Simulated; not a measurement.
# H2Nd2Mn2, PBE: a self-consistent calculation at fixed positions

Program: an electronic-structure code (development build), plane waves with its own PAW datasets. The cell is a known structure type with other elements put in, then strained and with its atoms displaced. It was generated, and needn't be a real material.

## Input

Lengths are in Å, energies in eV and positions fractional. Keys for the starting density, mixing and convergence are left out.

```yaml
crystal:
  lattice:
    - [3.952167, -0.015923, -0.006167]
    - [-0.015923, 3.824345, 0.05754]
    - [-0.009878, 0.092157, 6.317769]
  atoms:
    - { symbol: H, position: [0.992496, 0.028607, 0.986853] }
    - { symbol: H, position: [0.582644, 0.500792, 0.977985] }
    - { symbol: Nd, position: [0.939627, 0.483071, 0.789948], spin: 3, spin_axis: [1.0, 0.0, 0.0] }
    - { symbol: Nd, position: [0.515611, 0.061709, 0.239195], spin: 3, spin_axis: [-0.5, 0.86602, 0.0] }
    - { symbol: Mn, position: [0.021085, 0.488179, 0.341914], spin: 4.5, spin_axis: [-0.49999, -0.86603, 0.0] }
    - { symbol: Mn, position: [0.464308, 0.020807, 0.615107], spin: 4.5, spin_axis: [1.0, 1.0e-05, 0.0] }
kpoints:
  mp_grid: { grid: [5, 5, 3], shift: [0.0, 0.0, 0.5] }
magnetization:
  noncollinear: true
  spin_orbit: false
scf:
  occupations: { method: fermi_dirac }
hamiltonian:
  pseudopotentials: { kind: paw }
  xc: pbe
basis:
  ecutwfc: 420
```

## Result

- Free energy: -22489.0052 eV per cell, -3748.1675 eV per atom (its zero depends on the PAW datasets)
- Energy extrapolated to zero smearing: -22488.8398 eV per cell
- Valence electrons: 60
- k-points at the start of the run: 38
- Spin: spinor wavefunctions
- Total spin moment of the cell: about (0.0, 0.1, 0.0) μB

Electrons near each atom are the smooth valence density's integral over a sphere (radii in Å: H 0.66, Nd 1.40, Mn 1.40). The spheres may overlap, only waves up to 11 Å⁻¹ are summed, and the values aren't ionic charges. The spin moments are the program's own, under a smooth weight round each atom that overlaps its neighbours', so an atom can show some of a neighbour's spin and they needn't add up to the total.

| Atom | Electrons | Spin moment (x, y, z), μB |
|---|---|---|
| H 1 | 0.65 | 0.00, 0.10, 0.00 |
| H 2 | 0.71 | 0.00, 0.23, 0.00 |
| Nd 3 | 11.77 | 0.01, 2.89, 0.00 |
| Nd 4 | 11.89 | 0.00, 2.90, 0.00 |
| Mn 5 | 14.32 | 0.00, -3.04, 0.00 |
| Mn 6 | 14.42 | 0.00, -2.88, 0.00 |

Long-wave Fourier components of the smooth valence density, as its integral over the cell times exp(-iG·r), in electrons:

| h k l | d, Å | Re | Im |
|---|---|---|---|
| 0 0 1 | 6.316 | -12.2 | -2.54 |
| 1 0 0 | 3.952 | -0.35 | 0.36 |
| 0 1 0 | 3.823 | -0.64 | -6.78 |
| 1 0 -1 | 3.355 | 5.09 | 6.01 |
| 1 0 1 | 3.346 | 1.84 | 1.63 |
| 0 1 1 | 3.314 | -5.39 | 3.46 |
| 0 1 -1 | 3.228 | -1.82 | -1.57 |
| 0 0 2 | 3.158 | -14.5 | 2.03 |
| 1 -1 0 | 2.759 | -28.8 | -4.85 |
| 1 1 0 | 2.737 | -28.5 | -0.80 |
| 1 -1 -1 | 2.550 | 7.49 | -1.35 |
| 1 1 1 | 2.529 | 17.5 | 1.39 |
| 1 -1 1 | 2.507 | 14.6 | 2.82 |
| 1 1 -1 | 2.494 | 5.99 | -2.38 |

This state isn't known to be the ground state. An open f shell has many self-consistent states, and a run often ends in a higher one.
